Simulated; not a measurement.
# VCl4Ca2F2, r2SCAN: a self-consistent calculation at fixed positions

Program: an electronic-structure code (development build), plane waves with its own PAW datasets. The cell is a stack of two films. It was generated, and needn't be a real material.

## Input

Lengths are in Å, energies in eV and positions fractional. Keys for the starting density, mixing and convergence are left out.

```yaml
crystal:
  lattice:
    - [3.828892, -0.072322, 0.076772]
    - [-0.122061, 6.382468, -0.09328]
    - [0.158061, -0.113789, 7.550819]
  atoms:
    - { symbol: V, position: [0.85154, 0.006506, 0.179901] }
    - { symbol: Cl, position: [0.346289, 0.745599, 0.28784] }
    - { symbol: Cl, position: [0.363148, 0.248969, 0.046611] }
    - { symbol: Ca, position: [0.88881, 0.082753, 0.504357] }
    - { symbol: Ca, position: [0.407379, 0.702699, 0.799982] }
    - { symbol: Cl, position: [0.892864, 0.535943, 0.523883] }
    - { symbol: Cl, position: [0.400866, 0.239269, 0.800142] }
    - { symbol: F, position: [0.900743, 0.896376, 0.815281] }
    - { symbol: F, position: [0.415796, 0.905639, 0.522073] }
kpoints:
  mp_grid: { grid: [5, 3, 3], shift: [0.0, 0.0, 0.0] }
magnetization:
  spin_polarized: false
scf:
  occupations: { method: fermi_dirac }
  lower_state_search: "off"
hamiltonian:
  pseudopotentials: { kind: paw }
  xc: r2scan
basis:
  ecutwfc: 500
```

## Result

- Free energy: -12519.1285 eV per cell, -1391.0143 eV per atom (its zero depends on the PAW datasets)
- Energy extrapolated to zero smearing: -12519.0136 eV per cell
- Valence electrons: 75
- k-points at the start of the run: 23
- Spin: not polarised

Electrons near each atom are the smooth valence density's integral over a sphere (radii in Å: V 1.40, Cl 1.28, Ca 1.40, F 0.96). The spheres may overlap, only waves up to 11 Å⁻¹ are summed, and the values aren't ionic charges.

| Atom | Electrons |
|---|---|
| V 1 | 11.78 |
| Cl 2 | 6.25 |
| Cl 3 | 6.59 |
| Ca 4 | 8.64 |
| Ca 5 | 8.36 |
| Cl 6 | 6.25 |
| Cl 7 | 6.63 |
| F 8 | 6.73 |
| F 9 | 6.81 |

Long-wave Fourier components of the smooth valence density, as its integral over the cell times exp(-iG·r), in electrons:

| h k l | d, Å | Re | Im |
|---|---|---|---|
| 0 0 1 | 7.544 | -5.05 | 3.82 |
| 0 1 0 | 6.377 | 21.5 | 6.59 |
| 0 1 -1 | 4.940 | 2.21 | 0.96 |
| 0 1 1 | 4.803 | -3.08 | -11.7 |
| 1 0 0 | 3.825 | -0.51 | 2.04 |
| 0 0 2 | 3.772 | -3.03 | -0.44 |
| 1 0 1 | 3.468 | 1.16 | -8.88 |
| 1 0 -1 | 3.357 | -7.82 | 2.49 |
| 1 -1 0 | 3.335 | 4.78 | 12.5 |
| 0 1 -2 | 3.288 | 5.35 | -4.67 |
| 1 1 0 | 3.228 | 9.58 | 6.01 |
| 0 1 2 | 3.207 | -7.83 | -13.7 |
| 0 2 0 | 3.188 | 2.73 | -0.71 |
| 1 -1 1 | 3.108 | 19.5 | 0.14 |

This state isn't known to be the ground state.
